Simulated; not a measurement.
# WCl6, PBE: a self-consistent calculation at fixed positions

Program: an electronic-structure code (development build), plane waves with its own PAW datasets. The cell is a slab in vacuum. It was generated, and needn't be a real material.

## Input

Lengths are in Å, energies in eV and positions fractional. Keys for the starting density, mixing and convergence are left out.

```yaml
crystal:
  lattice:
    - [6.151241, 0.0, 0.0]
    - [-3.067623, -5.687887, 0.0]
    - [0.0, 0.0, 21.07878945]
  atoms:
    - { symbol: W, position: [0.903933, 0.090271, 0.4512987] }
    - { symbol: Cl, position: [0.96738, 0.925355, 0.53664365] }
    - { symbol: Cl, position: [0.906266, 0.748789, 0.40324896] }
    - { symbol: Cl, position: [0.524857, 0.878517, 0.46694356] }
    - { symbol: Cl, position: [0.458141, 0.449149, 0.59675104] }
    - { symbol: Cl, position: [0.888535, 0.374805, 0.50333566] }
    - { symbol: Cl, position: [0.288554, 0.259401, 0.43575756] }
kpoints:
  mp_grid: { grid: [4, 3, 1], shift: [0.5, 0.0, 0.0] }
magnetization:
  spin_polarized: false
scf:
  occupations: { method: fermi_dirac }
  lower_state_search: "off"
hamiltonian:
  pseudopotentials: { kind: paw }
  xc: pbe
efield:
  axis: 3
  dipole_correction: true
basis:
  ecutwfc: 420
```

## Result

- Free energy: -16863.7305 eV per cell, -2409.1044 eV per atom (its zero depends on the PAW datasets)
- Energy extrapolated to zero smearing: -16863.6481 eV per cell
- Valence electrons: 56
- k-points at the start of the run: 6
- Spin: not polarised

Electrons near each atom are the smooth valence density's integral over a sphere (radii in Å: W 1.40, Cl 1.28). The spheres may overlap, only waves up to 11 Å⁻¹ are summed, and the values aren't ionic charges.

| Atom | Electrons |
|---|---|
| W 1 | 13.00 |
| Cl 2 | 6.22 |
| Cl 3 | 6.21 |
| Cl 4 | 6.39 |
| Cl 5 | 5.97 |
| Cl 6 | 6.27 |
| Cl 7 | 6.37 |

Long-wave Fourier components of the smooth valence density, as its integral over the cell times exp(-iG·r), in electrons:

| h k l | d, Å | Re | Im |
|---|---|---|---|
| 0 0 1 | 21.079 | -51.1 | -6.44 |
| 0 0 2 | 10.539 | 38.3 | 11.6 |
| 0 0 3 | 7.026 | -22.1 | -14.5 |
| 0 1 0 | 5.688 | 8.66 | -5.15 |
| 0 1 1 | 5.492 | -8.16 | -0.31 |
| 0 1 -1 | 5.492 | -9.69 | 10.8 |
| 1 0 0 | 5.414 | 11.0 | 7.99 |
| 1 -1 0 | 5.408 | 15.2 | 7.43 |
| 0 0 4 | 5.270 | 7.57 | 15.0 |
| 1 0 1 | 5.244 | -8.53 | -13.2 |
| 1 0 -1 | 5.244 | -12.9 | -2.19 |
| 1 -1 1 | 5.238 | -11.5 | -8.05 |
| 1 -1 -1 | 5.238 | -13.9 | -7.59 |
| 0 1 2 | 5.005 | 8.95 | 4.03 |

This state isn't known to be the ground state.
